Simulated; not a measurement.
# Al2HgSe4, r2SCAN: a self-consistent calculation at fixed positions

Program: an electronic-structure code (development build), plane waves with its own PAW datasets. The cell is disordered. It was generated, and needn't be a real material.

## Input

Lengths are in Å, energies in eV and positions fractional. Keys for the starting density, mixing and convergence are left out.

```yaml
crystal:
  lattice:
    - [5.806796, -0.461761, 0.233915]
    - [1.165075, 5.739979, -0.416872]
    - [-0.664808, 0.859997, 5.121964]
  atoms:
    - { symbol: Al, position: [0.385615, 0.195047, 0.066599] }
    - { symbol: Hg, position: [0.863977, 0.503634, 0.949258] }
    - { symbol: Se, position: [0.108054, 0.33901, 0.479037] }
    - { symbol: Se, position: [0.970814, 0.004203, 0.842689] }
    - { symbol: Se, position: [0.579602, 0.514101, 0.418037] }
    - { symbol: Se, position: [0.084765, 0.827092, 0.363173] }
    - { symbol: Al, position: [0.507521, 0.979899, 0.597601] }
kpoints:
  mp_grid: { grid: [3, 3, 4], shift: [0.0, 0.5, 0.5] }
magnetization:
  spin_polarized: false
scf:
  occupations: { method: fermi_dirac }
  lower_state_search: "off"
hamiltonian:
  pseudopotentials: { kind: paw }
  xc: r2scan
basis:
  ecutwfc: 500
```

## Result

- Free energy: -36818.5034 eV per cell, -5259.7862 eV per atom (its zero depends on the PAW datasets)
- Energy extrapolated to zero smearing: -36818.4304 eV per cell
- Valence electrons: 90
- k-points at the start of the run: 18
- Spin: not polarised

Electrons near each atom are the smooth valence density's integral over a sphere (radii in Å: Al 1.40, Hg 1.40, Se 1.40). The spheres may overlap, only waves up to 11 Å⁻¹ are summed, and the values aren't ionic charges.

| Atom | Electrons |
|---|---|
| Al 1 | 1.62 |
| Hg 2 | 18.48 |
| Se 3 | 14.79 |
| Se 4 | 14.80 |
| Se 5 | 14.80 |
| Se 6 | 14.75 |
| Al 7 | 1.62 |

Long-wave Fourier components of the smooth valence density, as its integral over the cell times exp(-iG·r), in electrons:

| h k l | d, Å | Re | Im |
|---|---|---|---|
| 0 1 0 | 5.813 | -15.8 | 0.32 |
| 1 0 0 | 5.755 | 32.9 | 5.32 |
| 0 0 1 | 5.194 | -11.1 | -2.05 |
| 1 1 0 | 4.372 | 9.62 | -13.8 |
| 1 0 -1 | 4.083 | 18.1 | 9.10 |
| 0 1 1 | 4.034 | 13.3 | 10.4 |
| 1 -1 0 | 3.856 | 14.3 | -14.7 |
| 0 1 -1 | 3.730 | -1.32 | -6.98 |
| 1 0 1 | 3.662 | 0.54 | 26.3 |
| 1 1 -1 | 3.384 | -9.13 | 1.38 |
| 1 1 1 | 3.306 | -3.69 | -7.04 |
| 1 -1 -1 | 3.300 | -3.16 | -10.2 |
| 1 -1 1 | 2.926 | -18.6 | -6.49 |
| 0 2 0 | 2.907 | 22.6 | 15.1 |

This state isn't known to be the ground state.
